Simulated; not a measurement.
# I6Pb2TeMg, PBE: a self-consistent calculation at fixed positions

Program: an electronic-structure code (development build), plane waves with its own PAW datasets. The cell is a known structure type with other elements put in, then strained and with its atoms displaced. It was generated, and needn't be a real material.

## Input

Lengths are in Å, energies in eV and positions fractional. Keys for the starting density, mixing and convergence are left out.

```yaml
crystal:
  lattice:
    - [-0.017453, 5.29172, 5.242323]
    - [5.254135, -0.10424, 5.329109]
    - [5.114589, 5.238961, 0.035306]
  atoms:
    - { symbol: I, position: [0.705937, 0.290854, 0.266962] }
    - { symbol: I, position: [0.23771, 0.719292, 0.257393] }
    - { symbol: I, position: [0.276561, 0.761555, 0.735937] }
    - { symbol: I, position: [0.77943, 0.186813, 0.774408] }
    - { symbol: I, position: [0.226437, 0.267342, 0.763354] }
    - { symbol: I, position: [0.734776, 0.716386, 0.247801] }
    - { symbol: Pb, position: [0.28919, 0.275959, 0.256931] }
    - { symbol: Pb, position: [0.752251, 0.780657, 0.721989] }
    - { symbol: Te, position: [0.516613, 0.507401, 0.463431] }
    - { symbol: Mg, position: [0.04585, 0.007472, 0.980337] }
kpoints:
  mp_grid: { grid: [3, 3, 3], shift: [0.0, 0.0, 0.5] }
magnetization:
  spin_polarized: false
scf:
  occupations: { method: fermi_dirac }
  lower_state_search: "off"
hamiltonian:
  pseudopotentials: { kind: paw }
  xc: pbe
basis:
  ecutwfc: 420
```

## Result

- Free energy: -77782.7791 eV per cell, -7778.2779 eV per atom (its zero depends on the PAW datasets)
- Energy extrapolated to zero smearing: -77782.6835 eV per cell
- Valence electrons: 156
- k-points at the start of the run: 14
- Spin: not polarised

Electrons near each atom are the smooth valence density's integral over a sphere (radii in Å: I 1.40, Pb 1.40, Te 1.40, Mg 1.40). The spheres may overlap, only waves up to 11 Å⁻¹ are summed, and the values aren't ionic charges.

| Atom | Electrons |
|---|---|
| I 1 | 15.61 |
| I 2 | 15.32 |
| I 3 | 15.26 |
| I 4 | 15.20 |
| I 5 | 15.29 |
| I 6 | 15.45 |
| Pb 7 | 11.86 |
| Pb 8 | 11.85 |
| Te 9 | 15.22 |
| Mg 10 | 9.60 |

Long-wave Fourier components of the smooth valence density, as its integral over the cell times exp(-iG·r), in electrons:

| h k l | d, Å | Re | Im |
|---|---|---|---|
| 0 1 0 | 6.200 | -8.92 | 1.24 |
| 1 0 0 | 6.064 | -9.55 | -1.33 |
| 1 1 1 | 6.039 | -2.11 | -4.53 |
| 0 0 1 | 5.983 | -6.80 | -2.11 |
| 1 0 1 | 5.316 | 28.4 | 9.53 |
| 1 1 0 | 5.267 | 27.7 | 0.69 |
| 0 1 1 | 5.190 | 27.3 | 16.0 |
| 1 -1 0 | 3.770 | 15.9 | 2.95 |
| 0 1 -1 | 3.759 | 13.7 | -23.5 |
| 1 2 1 | 3.740 | 11.5 | 3.68 |
| 2 1 1 | 3.724 | 10.7 | -19.7 |
| 1 1 2 | 3.660 | 10.7 | 4.08 |
| 1 0 -1 | 3.655 | 12.7 | -14.2 |
| 1 -1 1 | 3.238 | -19.3 | -1.41 |

This state isn't known to be the ground state.
